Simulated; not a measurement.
# Bi4Pb2Se4S4, a composed functional: a self-consistent calculation at fixed positions

Program: an electronic-structure code (development build), plane waves with its own PAW datasets. The cell is a known structure type with other elements put in, at an estimated volume. It was generated, and needn't be a real material.

## Input

Lengths are in Å, energies in eV and positions fractional. Keys for the starting density, mixing and convergence are left out.

```yaml
crystal:
  lattice:
    - [4.110659, 0.0, 0.0]
    - [-2.05533, 3.559941, 0.0]
    - [-2.05533, 1.186647, 25.892507]
  atoms:
    - { symbol: Bi, position: [0.93615, 0.06385, 0.80845] }
    - { symbol: Bi, position: [0.06385, 0.93615, 0.19155] }
    - { symbol: Bi, position: [0.14517, 0.85483, 0.43551] }
    - { symbol: Bi, position: [0.85483, 0.14517, 0.56449] }
    - { symbol: Pb, position: [0.64551, 0.35449, 0.93653] }
    - { symbol: Pb, position: [0.35449, 0.64551, 0.06347] }
    - { symbol: Se, position: [0.58074, 0.41926, 0.74222] }
    - { symbol: Se, position: [0.41926, 0.58074, 0.25778] }
    - { symbol: Se, position: [0.78975, 0.21025, 0.36925] }
    - { symbol: Se, position: [0.21025, 0.78975, 0.63075] }
    - { symbol: S, position: [0.2912, 0.7088, 0.8736] }
    - { symbol: S, position: [0.7088, 0.2912, 0.1264] }
    - { symbol: S, position: [0.0, 0.0, 0.0] }
    - { symbol: S, position: [0.5, 0.5, 0.5] }
kpoints:
  mp_grid: { grid: [5, 5, 1], shift: [0.0, 0.0, 0.0] }
magnetization:
  spin_polarized: false
scf:
  occupations: { method: fermi_dirac }
  lower_state_search: "off"
hamiltonian:
  pseudopotentials: { kind: paw }
  xc: { exchange: rpw86, correlation: lda }
basis:
  ecutwfc: 420
```

## Result

- Free energy: -100397.8694 eV per cell, -7171.2764 eV per atom (its zero depends on the PAW datasets)
- Energy extrapolated to zero smearing: -100397.8652 eV per cell
- Valence electrons: 176
- k-points at the start of the run: 9
- Spin: not polarised

Electrons near each atom are the smooth valence density's integral over a sphere (radii in Å: Bi 1.40, Pb 1.40, Se 1.40, S 1.32). The spheres may overlap, only waves up to 11 Å⁻¹ are summed, and the values aren't ionic charges.

| Atom | Electrons |
|---|---|
| Bi 1 | 12.67 |
| Bi 2 | 12.67 |
| Bi 3 | 12.67 |
| Bi 4 | 12.67 |
| Pb 5 | 11.95 |
| Pb 6 | 11.95 |
| Se 7 | 14.89 |
| Se 8 | 14.89 |
| Se 9 | 14.89 |
| Se 10 | 14.89 |
| S 11 | 5.41 |
| S 12 | 5.41 |
| S 13 | 5.41 |
| S 14 | 5.41 |

Long-wave Fourier components of the smooth valence density, as its integral over the cell times exp(-iG·r), in electrons:

| h k l | d, Å | Re | Im |
|---|---|---|---|
| 0 0 1 | 25.892 | -6.00 | 0.00 |
| 0 0 2 | 12.946 | -4.93 | 0.00 |
| 0 0 3 | 8.631 | -4.09 | 0.00 |
| 0 0 4 | 6.473 | 0.48 | 0.00 |
| 0 0 5 | 5.178 | 26.5 | 0.00 |
| 0 0 6 | 4.315 | -28.9 | 0.00 |
| 0 0 7 | 3.699 | -16.5 | 0.00 |
| 0 1 0 | 3.556 | 0.76 | 0.00 |
| 1 -1 -1 | 3.556 | 0.76 | 0.00 |
| 1 0 0 | 3.556 | 0.76 | 0.00 |
| 1 -1 0 | 3.545 | -3.78 | 0.00 |
| 0 1 1 | 3.545 | -3.78 | 0.00 |
| 1 0 -1 | 3.545 | -3.78 | 0.00 |
| 0 1 -1 | 3.502 | -18.9 | 0.00 |

This state isn't known to be the ground state.
